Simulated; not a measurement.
# Tl3Pd3Gd3, PBE: a self-consistent calculation at fixed positions

Program: an electronic-structure code (development build), plane waves with its own PAW datasets. The cell matches entry 1523616 of the Crystallography Open Database, at 1.029 times its volume per atom.

## Input

Lengths are in Å, energies in eV and positions fractional. Keys for the starting density, mixing and convergence are left out.

```yaml
crystal:
  lattice:
    - [3.919654, 6.789036, 0.0]
    - [-3.919654, 6.789036, 0.0]
    - [0.0, 0.0, 3.842937]
  atoms:
    - { symbol: Tl, position: [0.245, 0.755, 0.0] }
    - { symbol: Tl, position: [0.755, 0.0, 0.0] }
    - { symbol: Tl, position: [0.0, 0.245, 0.0] }
    - { symbol: Pd, position: [0.0, 0.0, 0.5] }
    - { symbol: Pd, position: [0.3333, 0.3334, 0.0] }
    - { symbol: Pd, position: [0.6667, 0.6666, 0.0] }
    - { symbol: Gd, position: [0.585, 0.415, 0.5] }
    - { symbol: Gd, position: [0.415, 0.0, 0.5] }
    - { symbol: Gd, position: [0.0, 0.585, 0.5] }
kpoints:
  mp_grid: { grid: [3, 3, 5], shift: [0.0, 0.0, 0.0] }
magnetization:
  spin_polarized: false
scf:
  occupations: { method: fermi_dirac }
  lower_state_search: "off"
hamiltonian:
  pseudopotentials: { kind: paw }
  xc: pbe
basis:
  ecutwfc: 420
```

## Result

- Free energy: -83232.1486 eV per cell, -9248.0165 eV per atom (its zero depends on the PAW datasets)
- Energy extrapolated to zero smearing: -83230.8439 eV per cell
- Valence electrons: 147
- k-points at the start of the run: 12
- Spin: not polarised

Electrons near each atom are the smooth valence density's integral over a sphere (radii in Å: Tl 1.40, Pd 1.40, Gd 1.40). The spheres may overlap, only waves up to 11 Å⁻¹ are summed, and the values aren't ionic charges.

| Atom | Electrons |
|---|---|
| Tl 1 | 11.45 |
| Tl 2 | 11.45 |
| Tl 3 | 11.45 |
| Pd 4 | 17.48 |
| Pd 5 | 17.29 |
| Pd 6 | 17.29 |
| Gd 7 | 15.84 |
| Gd 8 | 15.84 |
| Gd 9 | 15.84 |

Long-wave Fourier components of the smooth valence density, as its integral over the cell times exp(-iG·r), in electrons:

| h k l | d, Å | Re | Im |
|---|---|---|---|
| 0 1 0 | 6.789 | 0.57 | 0.00 |
| 1 1 0 | 6.789 | 0.58 | 0.00 |
| 1 0 0 | 6.789 | 0.58 | 0.00 |
| 1 2 0 | 3.920 | 17.6 | -7.09 |
| 1 -1 0 | 3.920 | 17.6 | -7.09 |
| 2 1 0 | 3.920 | 17.6 | 7.09 |
| 0 0 1 | 3.843 | 1.98 | 0.00 |
| 0 2 0 | 3.394 | 15.0 | 0.00 |
| 2 2 0 | 3.394 | 14.9 | 0.00 |
| 2 0 0 | 3.394 | 14.9 | 0.00 |
| 0 1 1 | 3.344 | -8.89 | 0.00 |
| 0 1 -1 | 3.344 | -8.89 | 0.00 |
| 1 0 1 | 3.344 | -8.88 | 0.00 |
| 1 0 -1 | 3.344 | -8.88 | 0.00 |

This state isn't known to be the ground state.
